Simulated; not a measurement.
# As2O8NiCo3, a composed functional: a self-consistent calculation at fixed positions

Program: an electronic-structure code (development build), plane waves with its own PAW datasets. The cell is a crystal's, with a point defect. It was generated, and needn't be a real material.

## Input

Lengths are in Å, energies in eV and positions fractional. Keys for the starting density, mixing and convergence are left out.

```yaml
crystal:
  lattice:
    - [-0.091656, 4.153304, 4.265334]
    - [4.246388, -0.061888, 4.235567]
    - [4.286589, 4.163738, -0.10209]
  atoms:
    - { symbol: As, position: [0.006034, 0.011923, 0.007268] }
    - { symbol: As, position: [0.241002, 0.255921, 0.252135] }
    - { symbol: O, position: [0.37198, 0.392297, 0.378124] }
    - { symbol: O, position: [0.373654, 0.885027, 0.884762] }
    - { symbol: O, position: [0.35999, 0.401035, 0.885659] }
    - { symbol: O, position: [0.864198, 0.352393, 0.898676] }
    - { symbol: O, position: [0.891478, 0.37092, 0.355136] }
    - { symbol: O, position: [0.85344, 0.905998, 0.89035] }
    - { symbol: O, position: [0.373683, 0.880011, 0.376219] }
    - { symbol: O, position: [0.883474, 0.895816, 0.352781] }
    - { symbol: Ni, position: [0.613328, 0.629314, 0.612393] }
    - { symbol: Co, position: [0.139322, 0.593571, 0.644229] }
    - { symbol: Co, position: [0.644753, 0.610448, 0.135329] }
    - { symbol: Co, position: [0.633416, 0.11093, 0.629934] }
kpoints:
  mp_grid: { grid: [4, 4, 4], shift: [0.0, 0.0, 0.0] }
magnetization:
  spin_polarized: false
scf:
  occupations: { method: fermi_dirac, width: 0.0367 }
  lower_state_search: "off"
hamiltonian:
  pseudopotentials: { kind: paw }
  xc:
    exchange: { pbe: { weight: 1.0, kappa: 1.054, mu: 0.26 } }
    correlation: { pbe: { weight: 1.0, beta: 0.0787 } }
basis:
  ecutwfc: 420
```

## Result

- Free energy: -35590.6931 eV per cell, -2542.1924 eV per atom (its zero depends on the PAW datasets)
- Energy extrapolated to zero smearing: -35590.6473 eV per cell
- Valence electrons: 147
- k-points at the start of the run: 36
- Spin: not polarised

Electrons near each atom are the smooth valence density's integral over a sphere (radii in Å: As 1.40, O 0.95, Ni 1.38, Co 1.39). The spheres may overlap, only waves up to 11 Å⁻¹ are summed, and the values aren't ionic charges.

| Atom | Electrons |
|---|---|
| As 1 | 15.95 |
| As 2 | 15.30 |
| O 3 | 5.66 |
| O 4 | 5.66 |
| O 5 | 5.69 |
| O 6 | 5.78 |
| O 7 | 5.76 |
| O 8 | 5.68 |
| O 9 | 5.66 |
| O 10 | 5.72 |
| Ni 11 | 17.41 |
| Co 12 | 16.48 |
| Co 13 | 16.55 |
| Co 14 | 16.43 |

Long-wave Fourier components of the smooth valence density, as its integral over the cell times exp(-iG·r), in electrons:

| h k l | d, Å | Re | Im |
|---|---|---|---|
| 0 0 1 | 4.984 | -7.20 | 6.45 |
| 1 0 0 | 4.967 | -8.36 | 8.61 |
| 0 1 0 | 4.925 | -10.3 | 5.35 |
| 1 1 1 | 4.829 | -10.5 | -7.14 |
| 0 1 1 | 4.311 | 1.27 | -2.09 |
| 1 1 0 | 4.300 | 0.49 | -2.64 |
| 1 0 1 | 4.189 | 7.40 | -2.88 |
| 1 0 -1 | 3.092 | 21.0 | 3.90 |
| 0 1 -1 | 3.027 | 20.6 | -2.30 |
| 1 -1 0 | 3.023 | 20.6 | 9.20 |
| 1 2 1 | 2.998 | 18.3 | -3.51 |
| 1 1 2 | 2.985 | 18.8 | -3.22 |
| 2 1 1 | 2.975 | 18.2 | -4.98 |
| 1 -1 -1 | 2.619 | 27.5 | 22.6 |

This state isn't known to be the ground state.
